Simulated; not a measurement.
# Lu2Zn4, PBE0: a self-consistent calculation at fixed positions

Program: an electronic-structure code (development build), plane waves with its own PAW datasets. The cell is a known structure type with other elements put in, at an estimated volume. It was generated, and needn't be a real material.

## Input

Lengths are in Å, energies in eV and positions fractional. Keys for the starting density, mixing and convergence are left out.

```yaml
crystal:
  lattice:
    - [-2.277457, 3.714747, 3.726661]
    - [4.554913, 0.0, 0.0]
    - [2.277457, 3.714747, -3.726661]
  atoms:
    - { symbol: Lu, position: [0.302, 0.052, 0.198] }
    - { symbol: Lu, position: [0.698, 0.948, 0.802] }
    - { symbol: Zn, position: [0.274, 0.335, 0.604] }
    - { symbol: Zn, position: [0.896, 0.335, 0.226] }
    - { symbol: Zn, position: [0.726, 0.665, 0.396] }
    - { symbol: Zn, position: [0.104, 0.665, 0.774] }
kpoints:
  mp_grid: { grid: [2, 3, 2], shift: [0, 0, 0] }
magnetization:
  spin_polarized: false
scf:
  occupations: { method: fermi_dirac }
hamiltonian:
  pseudopotentials: { kind: paw }
  xc: pbe0
basis:
  ecutwfc: 420
```

## Result

The hybrid ran on the mesh above. Its free energy and density were then corrected to a 4×5×4 mesh, by adding the change that a PBE run showed between the two meshes.

- Free energy: -42737.8183 eV per cell, -7122.9697 eV per atom (its zero depends on the PAW datasets)
- Valence electrons: 98
- k-points at the start of the run: 6
- Spin: not polarised

Electrons near each atom are the smooth valence density's integral over a sphere (radii in Å: Lu 1.40, Zn 1.40). The spheres may overlap, only waves up to 11 Å⁻¹ are summed, and the values aren't ionic charges.

| Atom | Electrons |
|---|---|
| Lu 1 | 22.70 |
| Lu 2 | 22.70 |
| Zn 3 | 11.28 |
| Zn 4 | 11.28 |
| Zn 5 | 11.28 |
| Zn 6 | 11.28 |

Long-wave Fourier components of the smooth valence density, as its integral over the cell times exp(-iG·r), in electrons:

| h k l | d, Å | Re | Im |
|---|---|---|---|
| 0 0 1 | 5.262 | 0.23 | 0.00 |
| 1 0 0 | 5.262 | -0.23 | 0.00 |
| 0 1 0 | 3.887 | 17.3 | 0.00 |
| 1 -1 -1 | 3.887 | 17.3 | 0.00 |
| 1 0 -1 | 3.727 | 12.2 | 0.00 |
| 1 0 1 | 3.715 | -10.9 | 0.00 |
| 0 1 -1 | 2.689 | 29.8 | 0.00 |
| 1 -1 -2 | 2.689 | 29.8 | 0.00 |
| 2 -1 -1 | 2.689 | -29.8 | 0.00 |
| 1 1 0 | 2.689 | -29.8 | 0.00 |
| 0 1 2 | 2.685 | -41.8 | 0.00 |
| 1 -1 1 | 2.685 | -41.8 | 0.00 |
| 2 -1 0 | 2.685 | -41.8 | 0.00 |
| 1 1 1 | 2.685 | -41.8 | 0.00 |

This state isn't known to be the ground state.
